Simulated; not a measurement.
# Cu2O4Cr2, r2SCAN +U: a self-consistent calculation at fixed positions

Program: an electronic-structure code (development build), plane waves with its own PAW datasets. The cell is strained, with displaced atoms. It was generated, and needn't be a real material.

## Input

Lengths are in Å, energies in eV and positions fractional. Keys for the starting density, mixing and convergence are left out.

```yaml
crystal:
  lattice:
    - [2.820755, -0.091921, -0.066885]
    - [-1.489983, 2.56217, -0.101186]
    - [-0.256384, -0.595896, 12.040935]
  atoms:
    - { symbol: Cu, position: [0.320483, 0.659784, 0.248657], spin: 1.0 }
    - { symbol: Cu, position: [0.659603, 0.325745, 0.751368], spin: -1.0 }
    - { symbol: O, position: [0.299692, 0.612091, 0.083629], spin: 0.0 }
    - { symbol: O, position: [0.639175, 0.332074, 0.595582], spin: 0.0 }
    - { symbol: O, position: [0.345151, 0.741291, 0.40809], spin: 0.0 }
    - { symbol: O, position: [0.707795, 0.441145, 0.904695], spin: 0.0 }
    - { symbol: Cr, position: [0.966748, 0.974892, 0.016939], spin: 3.0 }
    - { symbol: Cr, position: [0.011254, 0.073355, 0.509364], spin: -3.0 }
kpoints:
  mp_grid: { grid: [7, 7, 2], shift: [0.0, 0.5, 0.0] }
magnetization:
  spin_polarized: true
scf:
  occupations: { method: fermi_dirac }
hamiltonian:
  pseudopotentials: { kind: paw }
  xc: r2scan
  hubbard:
    projectors: all-electron-ortho-atomic
    sites:
      - { species: Cr, l: d, u_eff: 1.5 }
      - { species: Cu, l: d, u_eff: 6.48 }
basis:
  ecutwfc: 500
```

## Result

- Free energy: -22299.2435 eV per cell, -2787.4054 eV per atom (its zero depends on the PAW datasets)
- Energy extrapolated to zero smearing: -22299.2433 eV per cell
- Valence electrons: 90
- k-points at the start of the run: 50
- Spin: collinear
- Total spin moment of the cell: about 0.0 μB

Electrons near each atom are the smooth valence density's integral over a sphere (radii in Å: Cu 1.40, O 0.95, Cr 1.40). The spheres may overlap, only waves up to 11 Å⁻¹ are summed, and the values aren't ionic charges. The spin moments are the program's own, from other spheres that don't overlap.

| Atom | Electrons | Spin moment, μB |
|---|---|---|
| Cu 1 | 18.63 | 0.01 |
| Cu 2 | 18.90 | 0.00 |
| O 3 | 5.96 | 0.00 |
| O 4 | 5.88 | -0.02 |
| O 5 | 5.75 | 0.01 |
| O 6 | 5.76 | 0.04 |
| Cr 7 | 14.90 | 2.12 |
| Cr 8 | 14.40 | -2.22 |

Long-wave Fourier components of the smooth valence density, as the integral over the cell of the density times exp(-iG·r), in electrons:

| h k l | d, Å | Re | Im |
|---|---|---|---|
| 0 0 1 | 11.980 | 0.43 | -0.13 |
| 0 0 2 | 5.990 | -1.76 | -3.64 |
| 0 0 3 | 3.994 | -0.38 | -1.67 |
| 0 0 4 | 2.995 | 34.7 | -6.49 |
| 1 -1 0 | 2.527 | -4.44 | 1.76 |
| 0 1 -1 | 2.502 | -32.8 | 6.45 |
| 0 1 0 | 2.502 | -6.67 | -1.30 |
| 1 -1 1 | 2.477 | 32.4 | -0.28 |
| 1 -1 -1 | 2.468 | -27.2 | -3.06 |
| 0 1 -2 | 2.400 | 27.0 | 1.05 |
| 0 1 1 | 2.399 | 25.6 | 4.49 |
| 0 0 5 | 2.396 | 0.70 | -3.45 |
| 1 0 0 | 2.385 | -3.63 | 0.10 |
| 1 0 -1 | 2.381 | 31.2 | 4.19 |

This state isn't known to be the ground state.
